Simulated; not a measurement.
# MnSbNi, PBE: a self-consistent calculation at fixed positions

Program: an electronic-structure code (development build), plane waves with its own PAW datasets. The cell is a crystal's, with a point defect. It was generated, and needn't be a real material.

## Input

Lengths are in Å, energies in eV and positions fractional. Keys for the starting density, mixing and convergence are left out.

```yaml
crystal:
  lattice:
    - [-0.010382, 2.880081, 2.85898]
    - [2.881294, -0.058652, 2.90725]
    - [2.832615, 2.879672, -0.009973]
  atoms:
    - { symbol: Mn, position: [0.264782, 0.24326, 0.229931] }
    - { symbol: Sb, position: [0.015675, 0.025099, 0.979317] }
    - { symbol: Ni, position: [0.516676, 0.487614, 0.517137] }
kpoints:
  mp_grid: { grid: [5, 5, 5], shift: [0.0, 0.0, 0.0] }
magnetization:
  spin_polarized: false
scf:
  occupations: { method: fermi_dirac }
  lower_state_search: "off"
hamiltonian:
  pseudopotentials: { kind: paw }
  xc: pbe
basis:
  ecutwfc: 420
```

## Result

- Free energy: -16222.0304 eV per cell, -5407.3435 eV per atom (its zero depends on the PAW datasets)
- Energy extrapolated to zero smearing: -16221.9395 eV per cell
- Valence electrons: 48
- k-points at the start of the run: 63
- Spin: not polarised

Electrons near each atom are the smooth valence density's integral over a sphere (radii in Å: Mn 1.40, Sb 1.40, Ni 1.38). The spheres may overlap, only waves up to 11 Å⁻¹ are summed, and the values aren't ionic charges.

| Atom | Electrons |
|---|---|
| Mn 1 | 15.06 |
| Sb 2 | 13.39 |
| Ni 3 | 17.64 |

Long-wave Fourier components of the smooth valence density, as its integral over the cell times exp(-iG·r), in electrons:

| h k l | d, Å | Re | Im |
|---|---|---|---|
| 0 1 0 | 3.393 | -4.18 | -13.8 |
| 1 0 0 | 3.318 | -5.62 | -10.5 |
| 0 0 1 | 3.317 | -3.23 | -8.20 |
| 1 1 1 | 3.303 | -5.44 | 11.7 |
| 1 0 1 | 2.908 | 11.5 | -2.91 |
| 1 1 0 | 2.888 | 11.4 | -2.03 |
| 0 1 1 | 2.861 | 11.8 | -2.36 |
| 0 1 -1 | 2.070 | 24.2 | -0.39 |
| 1 -1 0 | 2.061 | 24.3 | -2.63 |
| 1 2 1 | 2.046 | 24.0 | -1.39 |
| 2 1 1 | 2.029 | 23.6 | -3.96 |
| 1 0 -1 | 2.019 | 23.7 | -2.95 |
| 1 1 2 | 2.019 | 23.5 | -1.01 |
| 1 -1 1 | 1.772 | -4.12 | -2.84 |

This state isn't known to be the ground state.
